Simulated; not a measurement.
# La3Ni3Ir3, PBE: a self-consistent calculation at fixed positions

Program: an electronic-structure code (development build), plane waves with its own PAW datasets. The cell is a known structure type with other elements put in, then strained and with its atoms displaced. It was generated, and needn't be a real material.

## Input

Lengths are in Å, energies in eV and positions fractional. Keys for the starting density, mixing and convergence are left out.

```yaml
crystal:
  lattice:
    - [7.59634, 0.079643, -0.051885]
    - [-3.729197, 6.545663, -0.035971]
    - [-0.028311, -0.039009, 3.915239]
  atoms:
    - { symbol: La, position: [0.566975, 0.985879, 0.979042] }
    - { symbol: La, position: [0.40584, 0.376175, 0.028042] }
    - { symbol: La, position: [0.039139, 0.572559, 0.037349] }
    - { symbol: Ni, position: [0.243373, 0.024756, 0.555889] }
    - { symbol: Ni, position: [0.782301, 0.766887, 0.557639] }
    - { symbol: Ni, position: [0.991053, 0.227918, 0.551725] }
    - { symbol: Ir, position: [0.328101, 0.654862, 0.582131] }
    - { symbol: Ir, position: [0.646509, 0.328188, 0.507203] }
    - { symbol: Ir, position: [0.979615, 0.957741, 0.978743] }
kpoints:
  mp_grid: { grid: [3, 3, 5], shift: [0.0, 0.0, 0.0] }
magnetization:
  spin_polarized: false
scf:
  occupations: { method: fermi_dirac }
  lower_state_search: "off"
hamiltonian:
  pseudopotentials: { kind: paw }
  xc: pbe
basis:
  ecutwfc: 420
```

## Result

- Free energy: -72076.5412 eV per cell, -8008.5046 eV per atom (its zero depends on the PAW datasets)
- Energy extrapolated to zero smearing: -72076.3692 eV per cell
- Valence electrons: 138
- k-points at the start of the run: 23
- Spin: not polarised

Electrons near each atom are the smooth valence density's integral over a sphere (radii in Å: La 1.40, Ni 1.38, Ir 1.40). The spheres may overlap, only waves up to 11 Å⁻¹ are summed, and the values aren't ionic charges.

| Atom | Electrons |
|---|---|
| La 1 | 8.32 |
| La 2 | 8.36 |
| La 3 | 8.36 |
| Ni 4 | 17.45 |
| Ni 5 | 17.60 |
| Ni 6 | 17.29 |
| Ir 7 | 16.09 |
| Ir 8 | 15.94 |
| Ir 9 | 15.94 |

Long-wave Fourier components of the smooth valence density, as its integral over the cell times exp(-iG·r), in electrons:

| h k l | d, Å | Re | Im |
|---|---|---|---|
| 1 0 0 | 6.638 | 12.9 | -2.20 |
| 0 1 0 | 6.583 | 14.4 | -0.95 |
| 1 -1 0 | 6.520 | 15.6 | -2.99 |
| 0 0 1 | 3.914 | -36.4 | 22.2 |
| 1 1 0 | 3.835 | 13.7 | -5.97 |
| 2 -1 0 | 3.797 | 18.8 | 21.7 |
| 1 -2 0 | 3.766 | 22.4 | -19.8 |
| 1 0 -1 | 3.404 | -1.40 | -4.56 |
| 0 1 -1 | 3.393 | 6.31 | -0.31 |
| 1 -1 -1 | 3.360 | 2.96 | -3.38 |
| 1 -1 1 | 3.353 | -5.37 | 6.25 |
| 1 0 1 | 3.340 | 4.52 | 2.29 |
| 0 1 1 | 3.337 | -2.68 | 12.4 |
| 2 0 0 | 3.319 | -2.49 | 5.96 |

This state isn't known to be the ground state.
